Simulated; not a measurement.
# Mg2Mn4O8SbF6Na, a composed functional: a self-consistent calculation at fixed positions

Program: an electronic-structure code (development build), plane waves with its own PAW datasets. The cell is a stack of two films. It was generated, and needn't be a real material.

## Input

Lengths are in Å, energies in eV and positions fractional. Keys for the starting density, mixing and convergence are left out.

```yaml
crystal:
  lattice:
    - [6.085662, 0.024391, -0.00811]
    - [2.850534, 5.11502, 0.01846]
    - [-0.013401, 0.043526, 10.047695]
  atoms:
    - { symbol: Mg, position: [0.981246, 0.008106, 0.259872] }
    - { symbol: Mg, position: [0.641402, 0.664156, 0.38451] }
    - { symbol: Mn, position: [0.527076, 0.977266, 0.063775] }
    - { symbol: Mn, position: [0.025086, 0.481012, 0.062929] }
    - { symbol: Mn, position: [0.531991, 0.47419, 0.064032] }
    - { symbol: Mn, position: [0.321244, 0.337794, 0.324755] }
    - { symbol: O, position: [0.438763, 0.514598, 0.45471] }
    - { symbol: O, position: [0.952771, 0.019925, 0.45583] }
    - { symbol: O, position: [0.450127, 0.024594, 0.440927] }
    - { symbol: O, position: [0.66778, 0.155093, 0.191178] }
    - { symbol: O, position: [0.177628, 0.156241, 0.192808] }
    - { symbol: O, position: [0.940777, 0.526965, 0.451848] }
    - { symbol: O, position: [0.180522, 0.649417, 0.186915] }
    - { symbol: O, position: [0.675264, 0.66053, 0.182434] }
    - { symbol: Sb, position: [0.209866, 0.4873, 0.575315] }
    - { symbol: F, position: [0.690147, 0.961518, 0.939738] }
    - { symbol: F, position: [0.07306, 0.769374, 0.671265] }
    - { symbol: F, position: [0.067883, 0.346621, 0.673742] }
    - { symbol: F, position: [0.687843, 0.532529, 0.933173] }
    - { symbol: F, position: [0.493602, 0.33039, 0.67309] }
    - { symbol: F, position: [0.250557, 0.966481, 0.938512] }
    - { symbol: Na, position: [0.891418, 0.12805, 0.803619] }
kpoints:
  mp_grid: { grid: [4, 4, 2], shift: [0.5, 0.0, 0.5] }
magnetization:
  spin_polarized: false
scf:
  occupations: { method: fermi_dirac, width: 0.016 }
  lower_state_search: "off"
hamiltonian:
  pseudopotentials: { kind: paw }
  xc:
    exchange: { pbe: { weight: 1.0, kappa: 1.088, mu: 0.2624 } }
    correlation: lyp
basis:
  ecutwfc: 420
```

## Result

- Free energy: -37011.9961 eV per cell, -1682.3635 eV per atom (its zero depends on the PAW datasets)
- Energy extrapolated to zero smearing: -37011.9815 eV per cell
- Valence electrons: 194
- k-points at the start of the run: 16
- Spin: not polarised

Electrons near each atom are the smooth valence density's integral over a sphere (radii in Å: Mg 1.40, Mn 1.40, O 0.95, Sb 1.40, F 0.96, Na 1.40). The spheres may overlap, only waves up to 11 Å⁻¹ are summed, and the values aren't ionic charges.

| Atom | Electrons |
|---|---|
| Mg 1 | 10.19 |
| Mg 2 | 10.23 |
| Mn 3 | 15.79 |
| Mn 4 | 14.09 |
| Mn 5 | 14.82 |
| Mn 6 | 14.55 |
| O 7 | 5.75 |
| O 8 | 5.38 |
| O 9 | 5.53 |
| O 10 | 5.67 |
| O 11 | 5.62 |
| O 12 | 5.74 |
| O 13 | 5.61 |
| O 14 | 5.62 |
| Sb 15 | 14.95 |
| F 16 | 6.88 |
| F 17 | 6.86 |
| F 18 | 6.85 |
| F 19 | 6.75 |
| F 20 | 6.82 |
| F 21 | 6.64 |
| Na 22 | 8.27 |

Long-wave Fourier components of the smooth valence density, as its integral over the cell times exp(-iG·r), in electrons:

| h k l | d, Å | Re | Im |
|---|---|---|---|
| 0 0 1 | 10.047 | 11.5 | -33.5 |
| 1 0 0 | 5.304 | -5.98 | -8.68 |
| 1 1 0 | 5.149 | -11.2 | 15.1 |
| 0 1 0 | 5.103 | -21.1 | -13.0 |
| 0 0 2 | 5.024 | 17.5 | -17.2 |
| 1 0 -1 | 4.703 | -12.4 | 6.48 |
| 1 0 1 | 4.678 | -14.1 | 36.6 |
| 1 1 1 | 4.587 | -5.40 | -7.97 |
| 1 1 -1 | 4.578 | -0.46 | -30.5 |
| 0 1 1 | 4.566 | 16.1 | 4.71 |
| 0 1 -1 | 4.534 | 12.3 | 1.63 |
| 1 0 -2 | 3.659 | -6.55 | 10.8 |
| 1 0 2 | 3.635 | -35.0 | -0.41 |
| 1 1 2 | 3.600 | -1.20 | -2.49 |

This state isn't known to be the ground state.
